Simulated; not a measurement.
# HgSr, PBE: a self-consistent calculation at fixed positions

Program: an electronic-structure code (development build), plane waves with its own PAW datasets. The cell is a crystal's, with a point defect. It was generated, and needn't be a real material.

## Input

Lengths are in Å, energies in eV and positions fractional. Keys for the starting density, mixing and convergence are left out.

```yaml
crystal:
  lattice:
    - [4.931355, -0.11795, -0.001138]
    - [-2.567826, 4.515647, -0.025109]
    - [-0.000893, -0.023274, 3.852119]
  atoms:
    - { symbol: Hg, position: [0.667724, 0.329233, 0.521351] }
    - { symbol: Sr, position: [0.995754, 0.001678, 0.993133] }
kpoints:
  mp_grid: { grid: [4, 4, 5], shift: [0.0, 0.0, 0.0] }
magnetization:
  spin_polarized: false
scf:
  occupations: { method: fermi_dirac, width: 0.0378 }
  lower_state_search: "off"
hamiltonian:
  pseudopotentials: { kind: paw }
  xc: pbe
basis:
  ecutwfc: 420
```

## Result

- Free energy: -17358.2385 eV per cell, -8679.1192 eV per atom (its zero depends on the PAW datasets)
- Energy extrapolated to zero smearing: -17358.2307 eV per cell
- Valence electrons: 30
- k-points at the start of the run: 42
- Spin: not polarised

Electrons near each atom are the smooth valence density's integral over a sphere (radii in Å: Hg 1.40, Sr 1.40). The spheres may overlap, only waves up to 11 Å⁻¹ are summed, and the values aren't ionic charges.

| Atom | Electrons |
|---|---|
| Hg 1 | 18.55 |
| Sr 2 | 7.97 |

Long-wave Fourier components of the smooth valence density, as its integral over the cell times exp(-iG·r), in electrons:

| h k l | d, Å | Re | Im |
|---|---|---|---|
| 0 1 0 | 4.453 | -1.10 | -14.1 |
| 1 -1 0 | 4.399 | -1.92 | -13.2 |
| 1 0 0 | 4.228 | -1.44 | 13.7 |
| 0 0 1 | 3.852 | -8.92 | 2.25 |
| 0 1 -1 | 2.930 | 8.80 | 11.1 |
| 1 -1 1 | 2.905 | 12.1 | 9.66 |
| 0 1 1 | 2.896 | 11.6 | 9.87 |
| 1 -1 -1 | 2.891 | 9.35 | 10.9 |
| 1 0 -1 | 2.857 | 11.6 | -9.53 |
| 1 0 1 | 2.838 | 8.74 | -10.7 |
| 1 -2 0 | 2.597 | 14.7 | -0.45 |
| 1 1 0 | 2.492 | 14.0 | 0.27 |
| 2 -1 0 | 2.464 | 13.8 | -0.17 |
| 0 2 0 | 2.226 | -1.98 | 7.48 |

This state isn't known to be the ground state.
